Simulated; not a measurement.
# Sn4Co2Y2, r2SCAN: a self-consistent calculation at fixed positions

Program: an electronic-structure code (development build), plane waves with its own PAW datasets. The cell is a known structure type with other elements put in, then strained and with its atoms displaced. It was generated, and needn't be a real material.

## Input

Lengths are in Å, energies in eV and positions fractional. Keys for the starting density, mixing and convergence are left out.

```yaml
crystal:
  lattice:
    - [4.420308, 0.063079, 0.000868]
    - [2.133423, -5.45438, 0.04277]
    - [-0.001391, 0.055774, -7.08715]
  atoms:
    - { symbol: Sn, position: [0.364534, 0.291965, 0.954361] }
    - { symbol: Sn, position: [0.645111, 0.677691, 0.428409] }
    - { symbol: Sn, position: [0.634418, 0.724751, 0.070411] }
    - { symbol: Sn, position: [0.352069, 0.29991, 0.575824] }
    - { symbol: Co, position: [0.792353, 0.419709, 0.760073] }
    - { symbol: Co, position: [0.211047, 0.59341, 0.258675] }
    - { symbol: "Y", position: [0.05355, 0.845738, 0.737429] }
    - { symbol: "Y", position: [0.928709, 0.148852, 0.261116] }
kpoints:
  mp_grid: { grid: [4, 4, 3], shift: [0.5, 0.5, 0.0] }
magnetization:
  spin_polarized: false
scf:
  occupations: { method: fermi_dirac, width: 0.1172 }
  lower_state_search: "off"
hamiltonian:
  pseudopotentials: { kind: paw }
  xc: r2scan
basis:
  ecutwfc: 500
```

## Result

- Free energy: -42139.1959 eV per cell, -5267.3995 eV per atom (its zero depends on the PAW datasets)
- Energy extrapolated to zero smearing: -42139.1056 eV per cell
- Valence electrons: 112
- k-points at the start of the run: 24
- Spin: not polarised

Electrons near each atom are the smooth valence density's integral over a sphere (radii in Å: Sn 1.40, Co 1.39, Y 1.40). The spheres may overlap, only waves up to 11 Å⁻¹ are summed, and the values aren't ionic charges.

| Atom | Electrons |
|---|---|
| Sn 1 | 12.41 |
| Sn 2 | 12.52 |
| Sn 3 | 12.45 |
| Sn 4 | 12.43 |
| Co 5 | 16.68 |
| Co 6 | 16.79 |
| Y 7 | 8.78 |
| Y 8 | 8.81 |

Long-wave Fourier components of the smooth valence density, as its integral over the cell times exp(-iG·r), in electrons:

| h k l | d, Å | Re | Im |
|---|---|---|---|
| 0 0 1 | 7.087 | -0.34 | -1.54 |
| 0 1 0 | 5.484 | -30.2 | 0.90 |
| 0 1 -1 | 4.370 | -17.2 | -0.56 |
| 0 1 1 | 4.304 | 21.4 | -1.33 |
| 1 0 0 | 4.139 | -5.61 | 0.50 |
| 1 1 0 | 4.059 | -2.42 | 0.21 |
| 1 0 1 | 3.583 | -12.5 | 2.52 |
| 1 0 -1 | 3.566 | 8.07 | -0.26 |
| 0 0 2 | 3.543 | -14.5 | 0.65 |
| 1 1 -1 | 3.532 | -9.93 | 1.54 |
| 1 1 1 | 3.513 | 4.77 | -1.44 |
| 0 1 -2 | 2.997 | 9.68 | 1.07 |
| 0 1 2 | 2.955 | 9.09 | -5.91 |
| 1 -1 0 | 2.857 | 13.2 | -0.61 |

This state isn't known to be the ground state.
